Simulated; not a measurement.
# NaSe2Cr, B3LYP: a self-consistent calculation at fixed positions

Program: an electronic-structure code (development build), plane waves with its own PAW datasets. The cell is a known structure type with other elements put in, then strained and with its atoms displaced. It was generated, and needn't be a real material.

## Input

Lengths are in Å, energies in eV and positions fractional. Keys for the starting density, mixing and convergence are left out.

```yaml
crystal:
  lattice:
    - [3.712463, 0.006575, 0.015947]
    - [-1.850538, 3.187355, -0.032475]
    - [-1.825018, 1.008249, 6.813466]
  atoms:
    - { symbol: Na, position: [0.543451, 0.557093, 0.491577] }
    - { symbol: Se, position: [0.255225, 0.688445, 0.821258] }
    - { symbol: Se, position: [0.754844, 0.274863, 0.212936] }
    - { symbol: Cr, position: [0.04676, 0.013013, 0.023543], spin: 3.0 }
kpoints:
  mp_grid: { grid: [3, 3, 2], shift: [0, 0, 0] }
magnetization:
  spin_polarized: true
scf:
  occupations: { method: methfessel_paxton, width: 0.0638 }
hamiltonian:
  pseudopotentials: { kind: paw }
  xc: b3lyp
basis:
  ecutwfc: 420
```

## Result

The hybrid ran on the mesh above. Its free energy and density were then corrected to a 6×6×3 mesh, by adding the change that a BLYP run showed between the two meshes.

- Free energy: -15835.1451 eV per cell, -3958.7863 eV per atom (its zero depends on the PAW datasets)
- Valence electrons: 55
- k-points at the start of the run: 10
- Spin: collinear
- Total spin moment of the cell: about 3.0 μB

Electrons near each atom are the smooth valence density's integral over a sphere (radii in Å: Na 1.40, Se 1.40, Cr 1.40). The spheres may overlap, only waves up to 11 Å⁻¹ are summed, and the values aren't ionic charges. The spin moments are the program's own, from other spheres that don't overlap.

| Atom | Electrons | Spin moment, μB |
|---|---|---|
| Na 1 | 8.28 | 0.00 |
| Se 2 | 15.21 | -0.09 |
| Se 3 | 15.29 | -0.07 |
| Cr 4 | 13.34 | 2.86 |

Long-wave Fourier components of the smooth valence density, as the integral over the cell of the density times exp(-iG·r), in electrons:

| h k l | d, Å | Re | Im |
|---|---|---|---|
| 0 0 1 | 6.829 | 14.1 | -3.35 |
| 0 0 2 | 3.414 | -1.45 | 1.75 |
| 1 0 0 | 3.175 | 2.72 | -0.94 |
| 0 1 0 | 3.160 | -2.76 | 0.90 |
| 1 -1 -1 | 3.158 | 1.35 | -0.80 |
| 1 -1 0 | 3.071 | -5.26 | 1.73 |
| 1 0 -1 | 3.067 | -5.19 | -5.15 |
| 0 1 1 | 3.033 | -6.51 | -4.36 |
| 0 1 -1 | 2.727 | 31.0 | 1.72 |
| 1 0 1 | 2.722 | 33.2 | -7.83 |
| 1 -1 -2 | 2.698 | 33.6 | 1.87 |
| 1 -1 1 | 2.542 | -9.14 | -0.97 |
| 1 0 -2 | 2.529 | -9.38 | 0.05 |
| 0 1 2 | 2.499 | -5.88 | -0.74 |

This state isn't known to be the ground state. The atoms' spin moments are those before the correction to the finer mesh.
